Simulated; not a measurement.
# CsF6Cu, r2SCAN: a self-consistent calculation at fixed positions

Program: an electronic-structure code (development build), plane waves with its own PAW datasets. The cell is a known structure type with other elements put in, at an estimated volume. It was generated, and needn't be a real material.

## Input

Lengths are in Å, energies in eV and positions fractional. Keys for the starting density, mixing and convergence are left out.

```yaml
crystal:
  lattice:
    - [3.841896, 2.218116, 2.67237]
    - [-3.841896, 2.218116, 2.67237]
    - [0.0, -4.436241, 2.67237]
  atoms:
    - { symbol: Cs, position: [0.5, 0.5, 0.5] }
    - { symbol: F, position: [0.716, 0.789, 0.103] }
    - { symbol: F, position: [0.103, 0.716, 0.789] }
    - { symbol: F, position: [0.789, 0.103, 0.716] }
    - { symbol: F, position: [0.284, 0.211, 0.897] }
    - { symbol: F, position: [0.897, 0.284, 0.211] }
    - { symbol: F, position: [0.211, 0.897, 0.284] }
    - { symbol: Cu, position: [0.0, 0.0, 0.0] }
kpoints:
  mp_grid: { grid: [4, 4, 4], shift: [0.0, 0.0, 0.0] }
magnetization:
  spin_polarized: false
scf:
  occupations: { method: fermi_dirac }
  lower_state_search: "off"
hamiltonian:
  pseudopotentials: { kind: paw }
  xc: r2scan
basis:
  ecutwfc: 500
```

## Result

- Free energy: -17170.4775 eV per cell, -2146.3097 eV per atom (its zero depends on the PAW datasets)
- Energy extrapolated to zero smearing: -17170.4424 eV per cell
- Valence electrons: 70
- k-points at the start of the run: 14
- Spin: not polarised

Electrons near each atom are the smooth valence density's integral over a sphere (radii in Å: Cs 1.40, F 0.96, Cu 1.40). The spheres may overlap, only waves up to 11 Å⁻¹ are summed, and the values aren't ionic charges.

| Atom | Electrons |
|---|---|
| Cs 1 | 6.61 |
| F 2 | 6.57 |
| F 3 | 6.57 |
| F 4 | 6.57 |
| F 5 | 6.57 |
| F 6 | 6.57 |
| F 7 | 6.57 |
| Cu 8 | 19.36 |

Long-wave Fourier components of the smooth valence density, as its integral over the cell times exp(-iG·r), in electrons:

| h k l | d, Å | Re | Im |
|---|---|---|---|
| 1 0 0 | 5.120 | 21.5 | 0.00 |
| 0 0 1 | 5.120 | 21.5 | 0.00 |
| 0 1 0 | 5.120 | 21.5 | 0.00 |
| 0 1 -1 | 3.842 | 16.8 | 0.00 |
| 1 0 -1 | 3.842 | 16.8 | 0.00 |
| 1 -1 0 | 3.842 | 16.8 | 0.00 |
| 1 1 0 | 3.434 | 20.9 | 0.00 |
| 0 1 1 | 3.434 | 20.9 | 0.00 |
| 1 0 1 | 3.434 | 20.9 | 0.00 |
| 1 1 -1 | 3.073 | 17.7 | 0.00 |
| 1 -1 1 | 3.073 | 17.7 | 0.00 |
| 1 -1 -1 | 3.073 | 17.7 | 0.00 |
| 1 1 1 | 2.672 | -12.4 | 0.00 |
| 2 0 0 | 2.560 | 0.16 | 0.00 |

This state isn't known to be the ground state.
